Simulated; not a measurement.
# Ge2Zn2S8La4, r2SCAN: a self-consistent calculation at fixed positions

Program: an electronic-structure code (development build), plane waves with its own PAW datasets. The cell is a known structure type with other elements put in, at an estimated volume. It was generated, and needn't be a real material.

## Input

Lengths are in Å, energies in eV and positions fractional. Keys for the starting density, mixing and convergence are left out.

```yaml
crystal:
  lattice:
    - [6.808746, 0.0, 0.0]
    - [0.0, 7.150663, 0.0]
    - [-0.104833, 0.0, 8.58016]
  atoms:
    - { symbol: Ge, position: [0.8108, 0.3221, 0.0222] }
    - { symbol: Ge, position: [0.3108, 0.6779, 0.5222] }
    - { symbol: Zn, position: [0.3098, 0.1776, 0.7667] }
    - { symbol: Zn, position: [0.8098, 0.8224, 0.2667] }
    - { symbol: S, position: [0.1709, 0.3152, 0.0132] }
    - { symbol: S, position: [0.6709, 0.6848, 0.5132] }
    - { symbol: S, position: [0.6824, 0.1812, 0.7831] }
    - { symbol: S, position: [0.1824, 0.8188, 0.2831] }
    - { symbol: S, position: [0.6945, 0.648, 0.0291] }
    - { symbol: S, position: [0.1945, 0.352, 0.5291] }
    - { symbol: S, position: [0.6965, 0.1572, 0.2561] }
    - { symbol: S, position: [0.1965, 0.8428, 0.7561] }
    - { symbol: La, position: [0.307, 0.173, 0.287] }
    - { symbol: La, position: [0.807, 0.827, 0.787] }
    - { symbol: La, position: [0.314, 0.672, 0.995] }
    - { symbol: La, position: [0.814, 0.328, 0.495] }
kpoints:
  mp_grid: { grid: [3, 3, 2], shift: [0.0, 0.5, 0.5] }
magnetization:
  spin_polarized: false
scf:
  occupations: { method: fermi_dirac }
  lower_state_search: "off"
hamiltonian:
  pseudopotentials: { kind: paw }
  xc: r2scan
basis:
  ecutwfc: 500
```

## Result

- Free energy: -47576.5414 eV per cell, -2973.5338 eV per atom (its zero depends on the PAW datasets)
- Energy extrapolated to zero smearing: -47576.3442 eV per cell
- Valence electrons: 144
- k-points at the start of the run: 6
- Spin: not polarised

Electrons near each atom are the smooth valence density's integral over a sphere (radii in Å: Ge 1.40, Zn 1.40, S 1.32, La 1.40). The spheres may overlap, only waves up to 11 Å⁻¹ are summed, and the values aren't ionic charges.

| Atom | Electrons |
|---|---|
| Ge 1 | 12.83 |
| Ge 2 | 12.83 |
| Zn 3 | 11.08 |
| Zn 4 | 11.08 |
| S 5 | 5.45 |
| S 6 | 5.45 |
| S 7 | 5.45 |
| S 8 | 5.45 |
| S 9 | 5.56 |
| S 10 | 5.56 |
| S 11 | 5.57 |
| S 12 | 5.57 |
| La 13 | 8.38 |
| La 14 | 8.38 |
| La 15 | 8.37 |
| La 16 | 8.37 |

Long-wave Fourier components of the smooth valence density, as its integral over the cell times exp(-iG·r), in electrons:

| h k l | d, Å | Re | Im |
|---|---|---|---|
| 0 1 0 | 7.151 | -1.90 | 0.00 |
| 0 1 1 | 5.493 | 3.17 | -9.54 |
| 0 1 -1 | 5.493 | -3.17 | -9.54 |
| 1 0 -1 | 5.365 | -6.40 | 15.7 |
| 1 0 1 | 5.302 | 14.5 | 6.91 |
| 1 1 0 | 4.931 | 2.82 | -2.24 |
| 1 -1 0 | 4.931 | -2.82 | 2.24 |
| 1 1 -1 | 4.292 | -2.96 | -3.76 |
| 1 -1 -1 | 4.292 | -2.96 | -3.76 |
| 0 0 2 | 4.290 | 3.84 | 4.07 |
| 1 1 1 | 4.259 | 0.45 | -4.89 |
| 1 -1 1 | 4.259 | 0.45 | -4.89 |
| 0 1 2 | 3.679 | -39.9 | 9.77 |
| 0 1 -2 | 3.679 | -39.9 | -9.77 |

This state isn't known to be the ground state.
